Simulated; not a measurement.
# Re2Tl2Cl2O8, r2SCAN: a self-consistent calculation at fixed positions

Program: an electronic-structure code (development build), plane waves with its own PAW datasets. The cell is a known structure type with other elements put in, then strained and with its atoms displaced. It was generated, and needn't be a real material.

## Input

Lengths are in Å, energies in eV and positions fractional. Keys for the starting density, mixing and convergence are left out.

```yaml
crystal:
  lattice:
    - [5.88876, 0.035886, -0.003506]
    - [0.059635, 9.654831, -0.03391]
    - [-0.002757, -0.016043, 4.56907]
  atoms:
    - { symbol: Re, position: [0.008627, 0.143809, 0.239547] }
    - { symbol: Re, position: [0.496964, 0.86667, 0.743135] }
    - { symbol: Tl, position: [0.493243, 0.320701, 0.726503] }
    - { symbol: Tl, position: [0.999797, 0.671765, 0.213882] }
    - { symbol: Cl, position: [0.489629, 0.533227, 0.176329] }
    - { symbol: Cl, position: [0.997886, 0.467647, 0.676841] }
    - { symbol: O, position: [0.990356, 0.956206, 0.127465] }
    - { symbol: O, position: [0.492064, 0.048829, 0.642759] }
    - { symbol: O, position: [0.255801, 0.217226, 0.148226] }
    - { symbol: O, position: [0.239796, 0.772419, 0.64553] }
    - { symbol: O, position: [0.738705, 0.230609, 0.152127] }
    - { symbol: O, position: [0.747843, 0.776797, 0.632224] }
    - { symbol: O, position: [0.01183, 0.128772, 0.614188] }
    - { symbol: O, position: [0.502005, 0.86106, 0.126249] }
kpoints:
  mp_grid: { grid: [3, 2, 4], shift: [0.0, 0.5, 0.5] }
magnetization:
  spin_polarized: false
scf:
  occupations: { method: fermi_dirac, width: 0.0142 }
  lower_state_search: "off"
hamiltonian:
  pseudopotentials: { kind: paw }
  xc: r2scan
basis:
  ecutwfc: 500
```

## Result

- Free energy: -51391.3049 eV per cell, -3670.8075 eV per atom (its zero depends on the PAW datasets)
- Energy extrapolated to zero smearing: -51391.2982 eV per cell
- Valence electrons: 118
- k-points at the start of the run: 12
- Spin: not polarised

Electrons near each atom are the smooth valence density's integral over a sphere (radii in Å: Re 1.40, Tl 1.40, Cl 1.28, O 0.95). The spheres may overlap, only waves up to 11 Å⁻¹ are summed, and the values aren't ionic charges.

| Atom | Electrons |
|---|---|
| Re 1 | 15.18 |
| Re 2 | 14.89 |
| Tl 3 | 10.98 |
| Tl 4 | 10.96 |
| Cl 5 | 6.08 |
| Cl 6 | 6.09 |
| O 7 | 5.57 |
| O 8 | 5.64 |
| O 9 | 5.82 |
| O 10 | 5.63 |
| O 11 | 5.64 |
| O 12 | 5.68 |
| O 13 | 5.74 |
| O 14 | 5.70 |

Long-wave Fourier components of the smooth valence density, as its integral over the cell times exp(-iG·r), in electrons:

| h k l | d, Å | Re | Im |
|---|---|---|---|
| 0 1 0 | 9.654 | 16.9 | -0.68 |
| 1 0 0 | 5.888 | -0.34 | -1.88 |
| 1 1 0 | 5.055 | -1.75 | -6.59 |
| 1 -1 0 | 5.000 | 0.28 | 5.49 |
| 0 2 0 | 4.827 | -17.9 | -0.88 |
| 0 0 1 | 4.569 | 0.50 | -0.26 |
| 0 1 -1 | 4.141 | 6.61 | -2.86 |
| 0 1 1 | 4.119 | -7.15 | -1.07 |
| 1 2 0 | 3.756 | -1.45 | -32.8 |
| 1 -2 0 | 3.711 | 2.49 | 32.5 |
| 1 0 -1 | 3.612 | -1.73 | 26.9 |
| 1 0 1 | 3.608 | -0.20 | -26.6 |
| 1 1 -1 | 3.397 | 5.37 | 14.7 |
| 1 1 1 | 3.382 | 3.72 | -13.1 |

This state isn't known to be the ground state.
